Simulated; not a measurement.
# ErTmTl6, PBE: a self-consistent calculation at fixed positions

Program: an electronic-structure code (development build), plane waves with its own PAW datasets. The cell is a crystal's, with a point defect. It was generated, and needn't be a real material.

## Input

Lengths are in Å, energies in eV and positions fractional. Keys for the starting density, mixing and convergence are left out.

```yaml
crystal:
  lattice:
    - [9.30945, 0.0217, -0.057176]
    - [0.01085, 4.668968, -0.013705]
    - [-0.028588, -0.013705, 4.659479]
  atoms:
    - { symbol: Er, position: [0.994903, 0.978303, 0.995968] }
    - { symbol: Tm, position: [0.504148, 0.006562, 0.98419] }
    - { symbol: Tl, position: [0.983644, 0.476235, 0.460185] }
    - { symbol: Tl, position: [0.507165, 0.473685, 0.472697] }
    - { symbol: Tl, position: [0.24694, 0.993469, 0.479166] }
    - { symbol: Tl, position: [0.767314, 0.978141, 0.499192] }
    - { symbol: Tl, position: [0.266936, 0.517222, 0.977081] }
    - { symbol: Tl, position: [0.755946, 0.462161, 0.000512] }
kpoints:
  mp_grid: { grid: [2, 4, 4], shift: [0.0, 0.5, 0.5] }
magnetization:
  spin_polarized: true
scf:
  occupations: { method: fermi_dirac }
hamiltonian:
  pseudopotentials: { kind: paw }
  xc: pbe
basis:
  ecutwfc: 420
```

## Result

- Free energy: -93664.9032 eV per cell, -11708.1129 eV per atom (its zero depends on the PAW datasets)
- Energy extrapolated to zero smearing: -93664.6561 eV per cell
- Valence electrons: 123
- k-points at the start of the run: 16
- Spin: collinear
- Total spin moment of the cell: about 3.8 μB

Electrons near each atom are the smooth valence density's integral over a sphere (radii in Å: Er 1.40, Tm 1.40, Tl 1.40). The spheres may overlap, only waves up to 11 Å⁻¹ are summed, and the values aren't ionic charges. The spin moments are the program's own, from other spheres that don't overlap.

| Atom | Electrons | Spin moment, μB |
|---|---|---|
| Er 1 | 19.95 | 2.48 |
| Tm 2 | 20.85 | 1.29 |
| Tl 3 | 11.39 | 0.01 |
| Tl 4 | 11.36 | 0.01 |
| Tl 5 | 11.32 | 0.00 |
| Tl 6 | 11.38 | 0.01 |
| Tl 7 | 11.34 | 0.00 |
| Tl 8 | 11.39 | 0.01 |

Long-wave Fourier components of the smooth valence density, as its integral over the cell times exp(-iG·r), in electrons:

| h k l | d, Å | Re | Im |
|---|---|---|---|
| 1 0 0 | 9.309 | -0.39 | 3.01 |
| 0 1 0 | 4.669 | 17.8 | -0.92 |
| 0 0 1 | 4.659 | 17.9 | -1.69 |
| 2 0 0 | 4.654 | 17.7 | 5.77 |
| 1 0 -1 | 4.187 | -3.10 | 2.11 |
| 1 1 0 | 4.181 | 2.92 | 2.97 |
| 1 -1 0 | 4.166 | -1.91 | -3.47 |
| 1 0 1 | 4.146 | -2.26 | -2.39 |
| 2 0 -1 | 3.313 | 17.0 | 1.28 |
| 0 1 -1 | 3.308 | 16.9 | -1.67 |
| 2 1 0 | 3.304 | 16.3 | -2.86 |
| 2 -1 0 | 3.289 | 16.9 | -0.21 |
| 0 1 1 | 3.288 | 15.7 | 4.43 |
| 2 0 1 | 3.273 | 17.0 | -1.01 |

This state isn't known to be the ground state. An open f shell has many self-consistent states, and a run often ends in a higher one.
